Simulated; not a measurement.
# BF3, r2SCAN: a self-consistent calculation at fixed positions

Program: an electronic-structure code (development build), plane waves with its own PAW datasets. The system is an isolated atom, molecule or cluster in a periodic box.

## Input

Lengths are in Å, energies in eV and positions fractional. Keys for the starting density, mixing and convergence are left out.

```yaml
crystal:
  lattice:
    - [14.211078, 0.0, 0.0]
    - [0.0, 12.629914, 0.0]
    - [0.0, 0.0, 14.161866]
  atoms:
    - { symbol: B, position: [0.487173622, 0.498865182, 0.518592754] }
    - { symbol: F, position: [0.581803668, 0.470551158, 0.537650306] }
    - { symbol: F, position: [0.460718424, 0.529448842, 0.419649553] }
    - { symbol: F, position: [0.418196332, 0.480468186, 0.580350447] }
kpoints:
  mp_grid: { grid: [1, 1, 1], shift: [0.0, 0.0, 0.0] }
magnetization:
  spin_polarized: false
scf:
  occupations: { method: fermi_dirac }
  lower_state_search: "off"
hamiltonian:
  pseudopotentials: { kind: paw }
  xc: r2scan
basis:
  ecutwfc: 500
```

## Result

- Free energy: -2587.9602 eV per cell, -646.9900 eV per atom (its zero depends on the PAW datasets)
- Energy extrapolated to zero smearing: -2587.9602 eV per cell
- Valence electrons: 24
- k-points at the start of the run: 1
- Spin: not polarised

Electrons near each atom are the smooth valence density's integral over a sphere (radii in Å: B 1.15, F 0.96). The spheres may overlap, only waves up to 11 Å⁻¹ are summed, and the values aren't ionic charges.

| Atom | Electrons |
|---|---|
| B 1 | 4.77 |
| F 2 | 6.78 |
| F 3 | 6.73 |
| F 4 | 6.84 |

Long-wave Fourier components of the smooth valence density, as its integral over the cell times exp(-iG·r), in electrons:

| h k l | d, Å | Re | Im |
|---|---|---|---|
| 1 0 0 | 14.211 | -21.6 | -1.91 |
| 0 0 1 | 14.162 | -21.6 | 1.89 |
| 0 1 0 | 12.630 | -23.2 | -0.88 |
| 1 0 1 | 10.031 | 19.4 | 0.03 |
| 1 0 -1 | 10.031 | 19.4 | 2.65 |
| 1 1 0 | 9.440 | 21.4 | 2.52 |
| 1 -1 0 | 9.440 | 20.3 | 1.24 |
| 0 1 1 | 9.426 | 22.3 | -0.97 |
| 0 1 -1 | 9.426 | 19.6 | 2.74 |
| 1 1 1 | 7.855 | -20.6 | -0.89 |
| 1 1 -1 | 7.855 | -18.0 | -3.07 |
| 1 -1 1 | 7.855 | -17.1 | 0.84 |
| 1 -1 -1 | 7.855 | -19.4 | -2.16 |
| 2 0 0 | 7.106 | 15.1 | 3.55 |

This state isn't known to be the ground state.
